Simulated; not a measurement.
# Se4Si2, r2SCAN: a self-consistent calculation at fixed positions

Program: an electronic-structure code (development build), plane waves with its own PAW datasets. The cell is strained, with displaced atoms. It was generated, and needn't be a real material. It carries a charge of -2 e.

## Input

Lengths are in Å, energies in eV and positions fractional. Keys for the starting density, mixing and convergence are left out.

```yaml
crystal:
  lattice:
    - [0.044514, 5.796354, -0.041069]
    - [6.200919, 0.0466, -0.129614]
    - [3.227611, 2.956272, -5.034517]
  atoms:
    - { symbol: Se, position: [0.157108, 0.129829, 0.02172] }
    - { symbol: Se, position: [0.792511, 0.876357, 0.037838] }
    - { symbol: Se, position: [0.315788, 0.658042, 0.959452] }
    - { symbol: Se, position: [0.690679, 0.367343, 0.008647] }
    - { symbol: Si, position: [0.287525, 0.226315, 0.507076] }
    - { symbol: Si, position: [0.751032, 0.755024, 0.500765] }
kpoints:
  mp_grid: { grid: [4, 4, 4], shift: [0.5, 0.0, 0.5] }
magnetization:
  spin_polarized: false
scf:
  occupations: { method: fermi_dirac }
  lower_state_search: "off"
hamiltonian:
  pseudopotentials: { kind: paw }
  xc: r2scan
total_charge: -2
basis:
  ecutwfc: 500
```

## Result

- Free energy: -23174.9338 eV per cell, -3862.4890 eV per atom (its zero depends on the PAW datasets)
- Energy extrapolated to zero smearing: -23174.8631 eV per cell
- Valence electrons: 74
- k-points at the start of the run: 32
- Spin: not polarised

Electrons near each atom are the smooth valence density's integral over a sphere (radii in Å: Se 1.40, Si 1.40). The spheres may overlap, only waves up to 11 Å⁻¹ are summed, and the values aren't ionic charges.

| Atom | Electrons |
|---|---|
| Se 1 | 14.98 |
| Se 2 | 14.97 |
| Se 3 | 14.92 |
| Se 4 | 14.95 |
| Si 5 | 2.84 |
| Si 6 | 2.97 |

Long-wave Fourier components of the smooth valence density, as the integral over the cell of the density times exp(-iG·r), in electrons:

| h k l | d, Å | Re | Im |
|---|---|---|---|
| 0 1 1 | 5.353 | -0.60 | -4.60 |
| 0 1 0 | 5.155 | 2.88 | 1.01 |
| 1 0 1 | 5.030 | 6.74 | -0.98 |
| 1 0 0 | 4.971 | 0.11 | 2.05 |
| 0 0 1 | 4.946 | 48.8 | -2.23 |
| 1 1 1 | 4.264 | 19.6 | 0.06 |
| 1 -1 0 | 4.202 | 14.8 | 2.80 |
| 1 1 2 | 3.293 | 10.6 | 3.65 |
| 1 -1 -1 | 3.232 | 8.95 | 8.16 |
| 1 -1 1 | 3.173 | 5.24 | -1.99 |
| 1 1 0 | 3.169 | 11.1 | -3.19 |
| 0 2 1 | 3.098 | 0.51 | 0.21 |
| 0 1 2 | 2.963 | -2.30 | -8.50 |
| 2 0 1 | 2.898 | -28.6 | -3.17 |

This state isn't known to be the ground state.
